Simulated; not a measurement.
# Os2O4, a composed functional: a self-consistent calculation at fixed positions

Program: an electronic-structure code (development build), plane waves with its own PAW datasets. The cell is a known structure type with other elements put in, at an estimated volume. It was generated, and needn't be a real material.

## Input

Lengths are in Å, energies in eV and positions fractional. Keys for the starting density, mixing and convergence are left out.

```yaml
crystal:
  lattice:
    - [4.22640475, 0.0, 0.0]
    - [0.0, 4.22640475, 0.0]
    - [0.0, 0.0, 2.85626966]
  atoms:
    - { symbol: Os, position: [0.0, 0.0, 0.0] }
    - { symbol: Os, position: [0.5, 0.5, 0.5] }
    - { symbol: O, position: [0.307, 0.307, 0.0] }
    - { symbol: O, position: [0.193, 0.807, 0.5] }
    - { symbol: O, position: [0.693, 0.693, 0.0] }
    - { symbol: O, position: [0.807, 0.193, 0.5] }
kpoints:
  mp_grid: { grid: [4, 4, 6], shift: [0.0, 0.0, 0.0] }
magnetization:
  spin_polarized: false
scf:
  occupations: { method: gaussian, width: 0.23 }
  lower_state_search: "off"
hamiltonian:
  pseudopotentials: { kind: paw }
  xc: { exchange: rpw86, correlation: none }
basis:
  ecutwfc: 420
```

## Result

- Free energy: -24916.3151 eV per cell, -4152.7192 eV per atom (its zero depends on the PAW datasets)
- Energy extrapolated to zero smearing: -24916.2662 eV per cell
- Valence electrons: 56
- k-points at the start of the run: 24
- Spin: not polarised

Electrons near each atom are the smooth valence density's integral over a sphere (radii in Å: Os 1.40, O 0.95). The spheres may overlap, only waves up to 11 Å⁻¹ are summed, and the values aren't ionic charges.

| Atom | Electrons |
|---|---|
| Os 1 | 17.11 |
| Os 2 | 17.11 |
| O 3 | 6.18 |
| O 4 | 6.18 |
| O 5 | 6.18 |
| O 6 | 6.18 |

Long-wave Fourier components of the smooth valence density, as its integral over the cell times exp(-iG·r), in electrons:

| h k l | d, Å | Re | Im |
|---|---|---|---|
| 1 1 0 | 2.989 | 20.1 | 0.00 |
| 1 -1 0 | 2.989 | 20.1 | 0.00 |
| 0 1 1 | 2.366 | 8.45 | 0.00 |
| 0 1 -1 | 2.366 | 8.45 | 0.00 |
| 1 0 1 | 2.366 | 8.45 | 0.00 |
| 1 0 -1 | 2.366 | 8.45 | 0.00 |
| 0 2 0 | 2.113 | 1.47 | 0.00 |
| 2 0 0 | 2.113 | 1.47 | 0.00 |
| 1 1 1 | 2.065 | -11.2 | 0.00 |
| 1 1 -1 | 2.065 | -11.2 | 0.00 |
| 1 -1 1 | 2.065 | 11.2 | 0.00 |
| 1 -1 -1 | 2.065 | 11.2 | 0.00 |
| 1 2 0 | 1.890 | 7.19 | 0.00 |
| 1 -2 0 | 1.890 | -7.19 | 0.00 |

This state isn't known to be the ground state.
